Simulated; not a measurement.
# Si2Sr2Zn2, PBE: a self-consistent calculation at fixed positions

Program: an electronic-structure code (development build), plane waves with its own PAW datasets. The cell is a known structure type with other elements put in, at an estimated volume. It was generated, and needn't be a real material.

## Input

Lengths are in Å, energies in eV and positions fractional. Keys for the starting density, mixing and convergence are left out.

```yaml
crystal:
  lattice:
    - [4.309702, 0.0, 0.0]
    - [-2.154851, 3.732316, 0.0]
    - [0.0, 0.0, 9.335914]
  atoms:
    - { symbol: Si, position: [0.3333, 0.6667, 0.25] }
    - { symbol: Si, position: [0.6666, 0.3333, 0.75] }
    - { symbol: Sr, position: [0.0, 0.0, 0.0] }
    - { symbol: Sr, position: [0.0, 0.0, 0.5] }
    - { symbol: Zn, position: [0.3333, 0.6667, 0.75] }
    - { symbol: Zn, position: [0.6666, 0.3333, 0.25] }
kpoints:
  mp_grid: { grid: [5, 5, 2], shift: [0.0, 0.0, 0.0] }
magnetization:
  spin_polarized: false
scf:
  occupations: { method: fermi_dirac }
  lower_state_search: "off"
hamiltonian:
  pseudopotentials: { kind: paw }
  xc: pbe
basis:
  ecutwfc: 420
```

## Result

- Free energy: -15000.6865 eV per cell, -2500.1144 eV per atom (its zero depends on the PAW datasets)
- Energy extrapolated to zero smearing: -15000.6514 eV per cell
- Valence electrons: 52
- k-points at the start of the run: 18
- Spin: not polarised

Electrons near each atom are the smooth valence density's integral over a sphere (radii in Å: Si 1.40, Sr 1.40, Zn 1.40). The spheres may overlap, only waves up to 11 Å⁻¹ are summed, and the values aren't ionic charges.

| Atom | Electrons |
|---|---|
| Si 1 | 3.27 |
| Si 2 | 3.27 |
| Sr 3 | 7.98 |
| Sr 4 | 7.98 |
| Zn 5 | 11.33 |
| Zn 6 | 11.33 |

Long-wave Fourier components of the smooth valence density, as the integral over the cell of the density times exp(-iG·r), in electrons:

| h k l | d, Å | Re | Im |
|---|---|---|---|
| 0 0 2 | 4.668 | -11.6 | 0.00 |
| 0 1 0 | 3.732 | 0.32 | 0.00 |
| 1 0 0 | 3.732 | 0.32 | 0.00 |
| 1 -1 0 | 3.732 | 0.32 | 0.00 |
| 0 1 1 | 3.466 | -12.9 | 0.00 |
| 0 1 -1 | 3.466 | 12.9 | 0.00 |
| 1 0 1 | 3.466 | 12.9 | 0.00 |
| 1 0 -1 | 3.466 | -12.9 | 0.00 |
| 1 -1 1 | 3.466 | -12.9 | 0.00 |
| 1 -1 -1 | 3.466 | 12.9 | 0.00 |
| 0 1 2 | 2.915 | 18.2 | 0.00 |
| 0 1 -2 | 2.915 | 18.2 | 0.00 |
| 1 0 2 | 2.915 | 18.2 | 0.00 |
| 1 0 -2 | 2.915 | 18.2 | 0.00 |

This state isn't known to be the ground state.
